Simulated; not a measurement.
# Si4N5Na2, revPBE: a self-consistent calculation at fixed positions

Program: an electronic-structure code (development build), plane waves with its own PAW datasets. The cell is a crystal's, with a point defect. It was generated, and needn't be a real material.

## Input

Lengths are in Å, energies in eV and positions fractional. Keys for the starting density, mixing and convergence are left out.

```yaml
crystal:
  lattice:
    - [4.77502, 2.774314, 0.000279]
    - [4.775138, -2.774518, -0.001192]
    - [0.00047, -0.001304, -4.920894]
  atoms:
    - { symbol: Si, position: [0.02709, 0.310168, 0.008063] }
    - { symbol: Si, position: [0.983806, 0.67118, 0.490903] }
    - { symbol: Si, position: [0.678693, 0.970254, 0.002266] }
    - { symbol: Si, position: [0.29453, 0.037192, 0.48519] }
    - { symbol: "N", position: [0.08293, 0.359792, 0.599312] }
    - { symbol: "N", position: [0.944563, 0.614729, 0.116286] }
    - { symbol: "N", position: [0.639222, 0.912891, 0.634644] }
    - { symbol: "N", position: [0.375159, 0.075664, 0.152123] }
    - { symbol: "N", position: [0.799621, 0.205366, 0.010247] }
    - { symbol: Na, position: [0.328548, 0.65904, 0.025252] }
    - { symbol: Na, position: [0.633862, 0.339409, 0.527893] }
kpoints:
  mp_grid: { grid: [4, 4, 4], shift: [0.5, 0.5, 0.0] }
magnetization:
  spin_polarized: false
scf:
  occupations: { method: fermi_dirac }
  lower_state_search: "off"
hamiltonian:
  pseudopotentials: { kind: paw }
  xc: revpbe
total_charge: 2
basis:
  ecutwfc: 420
```

## Result

- Free energy: -7476.0866 eV per cell, -679.6442 eV per atom (its zero depends on the PAW datasets)
- Energy extrapolated to zero smearing: -7476.0338 eV per cell
- Valence electrons: 57
- k-points at the start of the run: 32
- Spin: not polarised

Electrons near each atom are the smooth valence density's integral over a sphere (radii in Å: Si 1.40, N 1.02, Na 1.40). The spheres may overlap, only waves up to 11 Å⁻¹ are summed, and the values aren't ionic charges.

| Atom | Electrons |
|---|---|
| Si 1 | 5.48 |
| Si 2 | 4.54 |
| Si 3 | 5.20 |
| Si 4 | 4.74 |
| N 5 | 5.23 |
| N 6 | 5.21 |
| N 7 | 5.02 |
| N 8 | 5.26 |
| N 9 | 5.10 |
| Na 10 | 8.34 |
| Na 11 | 8.30 |

Long-wave Fourier components of the smooth valence density, as its integral over the cell times exp(-iG·r), in electrons:

| h k l | d, Å | Re | Im |
|---|---|---|---|
| 0 0 1 | 4.921 | 3.87 | -1.37 |
| 0 1 0 | 4.798 | -3.04 | -4.79 |
| 1 0 0 | 4.798 | -2.56 | 2.53 |
| 1 1 0 | 4.775 | -1.59 | 1.67 |
| 0 1 1 | 3.436 | 3.00 | 8.10 |
| 1 0 -1 | 3.436 | 6.61 | -5.89 |
| 1 0 1 | 3.435 | -1.91 | -7.02 |
| 0 1 -1 | 3.434 | -1.45 | 8.20 |
| 1 1 1 | 3.427 | 4.07 | 0.51 |
| 1 1 -1 | 3.427 | 4.82 | -0.73 |
| 1 -1 0 | 2.774 | -12.1 | 1.65 |
| 1 2 0 | 2.761 | -11.0 | -4.03 |
| 2 1 0 | 2.761 | -11.9 | 1.62 |
| 0 0 2 | 2.460 | 16.3 | -15.7 |

This state isn't known to be the ground state.
